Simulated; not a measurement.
# SbSc, r2SCAN: a self-consistent calculation at fixed positions

Program: an electronic-structure code (development build), plane waves with its own PAW datasets. The cell matches entry 1527139 of the Crystallography Open Database, at 1.031 times its volume per atom.

## Input

Lengths are in Å, energies in eV and positions fractional. Keys for the starting density, mixing and convergence are left out.

```yaml
crystal:
  lattice:
    - [0.0, 2.95596, 2.95596]
    - [2.95596, 0.0, 2.95596]
    - [2.95596, 2.95596, 0.0]
  atoms:
    - { symbol: Sb, position: [0.5, 0.5, 0.5] }
    - { symbol: Sc, position: [0.0, 0.0, 0.0] }
kpoints:
  mp_grid: { grid: [5, 5, 5], shift: [0.0, 0.0, 0.0] }
magnetization:
  spin_polarized: false
scf:
  occupations: { method: fermi_dirac }
  lower_state_search: "off"
hamiltonian:
  pseudopotentials: { kind: paw }
  xc: r2scan
basis:
  ecutwfc: 500
```

## Result

- Free energy: -8641.9734 eV per cell, -4320.9867 eV per atom (its zero depends on the PAW datasets)
- Energy extrapolated to zero smearing: -8641.9678 eV per cell
- Valence electrons: 26
- k-points at the start of the run: 10
- Spin: not polarised

Electrons near each atom are the smooth valence density's integral over a sphere (radii in Å: Sb 1.40, Sc 1.40). The spheres may overlap, only waves up to 11 Å⁻¹ are summed, and the values aren't ionic charges.

| Atom | Electrons |
|---|---|
| Sb 1 | 13.35 |
| Sc 2 | 9.39 |

Long-wave Fourier components of the smooth valence density, as its integral over the cell times exp(-iG·r), in electrons:

| h k l | d, Å | Re | Im |
|---|---|---|---|
| 0 1 0 | 3.413 | -2.98 | 0.00 |
| 1 0 0 | 3.413 | -2.98 | 0.00 |
| 0 0 1 | 3.413 | -2.98 | 0.00 |
| 1 1 1 | 3.413 | -2.98 | 0.00 |
| 0 1 1 | 2.956 | 15.0 | 0.00 |
| 1 0 1 | 2.956 | 15.0 | 0.00 |
| 1 1 0 | 2.956 | 15.0 | 0.00 |
| 0 1 -1 | 2.090 | 10.4 | 0.00 |
| 1 0 -1 | 2.090 | 10.4 | 0.00 |
| 1 1 2 | 2.090 | 10.4 | 0.00 |
| 1 2 1 | 2.090 | 10.4 | 0.00 |
| 1 -1 0 | 2.090 | 10.4 | 0.00 |
| 2 1 1 | 2.090 | 10.4 | 0.00 |
| 0 1 2 | 1.782 | -1.54 | 0.00 |

This state isn't known to be the ground state.
